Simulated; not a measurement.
# Sr2MoMgO6, a composed functional: a self-consistent calculation at fixed positions

Program: an electronic-structure code (development build), plane waves with its own PAW datasets. The cell is disordered. It was generated, and needn't be a real material.

## Input

Lengths are in Å, energies in eV and positions fractional. Keys for the starting density, mixing and convergence are left out.

```yaml
crystal:
  lattice:
    - [5.605153, 0.578821, 0.100466]
    - [0.785672, 4.446717, 1.680113]
    - [0.627807, 0.303286, 5.405166]
  atoms:
    - { symbol: Sr, position: [0.127689, 0.473097, 0.813312] }
    - { symbol: Sr, position: [0.810794, 0.648965, 0.294365] }
    - { symbol: Mo, position: [0.446916, 0.846073, 0.869702] }
    - { symbol: Mg, position: [0.347328, 0.38388, 0.325588] }
    - { symbol: O, position: [0.108765, 0.061466, 0.632694] }
    - { symbol: O, position: [0.612439, 0.243713, 0.623908] }
    - { symbol: O, position: [0.819265, 0.124426, 0.880019] }
    - { symbol: O, position: [0.139888, 0.93676, 0.147156] }
    - { symbol: O, position: [0.778644, 0.91136, 0.604021] }
    - { symbol: O, position: [0.284343, 0.941075, 0.391859] }
kpoints:
  mp_grid: { grid: [4, 4, 4], shift: [0.5, 0.0, 0.5] }
magnetization:
  spin_polarized: false
scf:
  occupations: { method: gaussian, width: 0.014 }
  lower_state_search: "off"
hamiltonian:
  pseudopotentials: { kind: paw }
  xc:
    exchange: { pbe: { weight: 1.0, kappa: 0.733, mu: 0.2134 } }
    correlation: pbe
basis:
  ecutwfc: 420
```

## Result

- Free energy: -17338.2837 eV per cell, -1733.8284 eV per atom (its zero depends on the PAW datasets)
- Energy extrapolated to zero smearing: -17338.2833 eV per cell
- Valence electrons: 80
- k-points at the start of the run: 32
- Spin: not polarised

Electrons near each atom are the smooth valence density's integral over a sphere (radii in Å: Sr 1.40, Mo 1.40, Mg 1.40, O 0.95). The spheres may overlap, only waves up to 11 Å⁻¹ are summed, and the values aren't ionic charges.

| Atom | Electrons |
|---|---|
| Sr 1 | 8.28 |
| Sr 2 | 8.23 |
| Mo 3 | 12.62 |
| Mg 4 | 9.34 |
| O 5 | 5.51 |
| O 6 | 5.56 |
| O 7 | 5.44 |
| O 8 | 5.57 |
| O 9 | 5.57 |
| O 10 | 5.52 |

Long-wave Fourier components of the smooth valence density, as its integral over the cell times exp(-iG·r), in electrons:

| h k l | d, Å | Re | Im |
|---|---|---|---|
| 1 0 0 | 5.434 | -2.08 | -8.34 |
| 0 0 1 | 4.953 | -4.14 | 7.23 |
| 0 1 0 | 4.266 | 12.0 | 3.01 |
| 0 1 1 | 4.149 | 3.90 | 15.3 |
| 1 1 0 | 3.804 | -0.25 | -0.58 |
| 1 1 1 | 3.784 | 2.36 | -5.72 |
| 1 0 1 | 3.721 | -5.70 | -2.05 |
| 1 0 -1 | 3.603 | 6.90 | -1.33 |
| 1 -1 0 | 3.035 | 2.38 | 1.13 |
| 1 -1 -1 | 2.961 | 5.62 | 21.7 |
| 0 1 -1 | 2.739 | -2.44 | -2.97 |
| 2 0 0 | 2.717 | -9.22 | 3.84 |
| 0 1 2 | 2.647 | 4.44 | -8.18 |
| 2 1 1 | 2.588 | -9.36 | 3.44 |

This state isn't known to be the ground state.
